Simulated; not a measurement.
# Cu2FeC6N6, BLYP: a self-consistent calculation at fixed positions

Program: an electronic-structure code (development build), plane waves with its own PAW datasets. The cell is strained, with displaced atoms. It was generated, and needn't be a real material.

## Input

Lengths are in Å, energies in eV and positions fractional. Keys for the starting density, mixing and convergence are left out.

```yaml
crystal:
  lattice:
    - [0.127951, 4.885964, 5.254092]
    - [4.957868, 0.05398, 5.328063]
    - [5.09532, 5.097387, -0.083472]
  atoms:
    - { symbol: Cu, position: [0.500454, 0.499614, 0.499729] }
    - { symbol: Cu, position: [0.252078, 0.247691, 0.249274] }
    - { symbol: Fe, position: [0.000117, 0.001773, 0.00097] }
    - { symbol: C, position: [0.804665, 0.192209, 0.191387] }
    - { symbol: C, position: [0.813471, 0.189586, 0.807921] }
    - { symbol: C, position: [0.192368, 0.81303, 0.80639] }
    - { symbol: C, position: [0.194384, 0.811232, 0.18472] }
    - { symbol: C, position: [0.811778, 0.806598, 0.19066] }
    - { symbol: C, position: [0.189481, 0.187142, 0.811898] }
    - { symbol: "N", position: [0.686958, 0.308313, 0.312879] }
    - { symbol: "N", position: [0.689402, 0.309542, 0.687802] }
    - { symbol: "N", position: [0.30754, 0.690415, 0.689565] }
    - { symbol: "N", position: [0.311831, 0.688292, 0.310673] }
    - { symbol: "N", position: [0.689835, 0.689786, 0.311614] }
    - { symbol: "N", position: [0.3116, 0.307797, 0.691522] }
kpoints:
  mp_grid: { grid: [3, 3, 3], shift: [0.5, 0.0, 0.0] }
magnetization:
  spin_polarized: false
scf:
  occupations: { method: methfessel_paxton, width: 0.1043 }
  lower_state_search: "off"
hamiltonian:
  pseudopotentials: { kind: paw }
  xc: blyp
basis:
  ecutwfc: 420
```

## Result

- Free energy: -21569.2870 eV per cell, -1437.9525 eV per atom (its zero depends on the PAW datasets)
- Energy extrapolated to zero smearing: -21569.2842 eV per cell
- Valence electrons: 108
- k-points at the start of the run: 14
- Spin: not polarised

Electrons near each atom are the smooth valence density's integral over a sphere (radii in Å: Cu 1.40, Fe 1.40, C 1.06, N 1.02). The spheres may overlap, only waves up to 11 Å⁻¹ are summed, and the values aren't ionic charges.

| Atom | Electrons |
|---|---|
| Cu 1 | 19.80 |
| Cu 2 | 17.64 |
| Fe 3 | 17.16 |
| C 4 | 4.57 |
| C 5 | 4.45 |
| C 6 | 4.52 |
| C 7 | 4.46 |
| C 8 | 4.15 |
| C 9 | 4.09 |
| N 10 | 5.34 |
| N 11 | 5.27 |
| N 12 | 5.31 |
| N 13 | 5.27 |
| N 14 | 5.08 |
| N 15 | 5.03 |

Long-wave Fourier components of the smooth valence density, as its integral over the cell times exp(-iG·r), in electrons:

| h k l | d, Å | Re | Im |
|---|---|---|---|
| 0 0 1 | 6.034 | -5.46 | -17.3 |
| 1 1 1 | 5.909 | -5.49 | 16.9 |
| 0 1 0 | 5.806 | -4.99 | -17.4 |
| 1 0 0 | 5.699 | -5.82 | -17.2 |
| 1 1 0 | 5.331 | 33.8 | -0.29 |
| 1 0 1 | 4.958 | 33.3 | 0.01 |
| 0 1 1 | 4.957 | 33.1 | -0.15 |
| 0 1 -1 | 3.687 | 38.0 | -0.05 |
| 1 0 -1 | 3.631 | 37.7 | -0.78 |
| 1 2 1 | 3.629 | 37.7 | -0.06 |
| 1 1 2 | 3.603 | 37.8 | -0.42 |
| 2 1 1 | 3.576 | 37.7 | 0.05 |
| 1 -1 0 | 3.416 | 36.8 | -0.61 |
| 1 1 -1 | 3.216 | -2.71 | -15.2 |

This state isn't known to be the ground state.
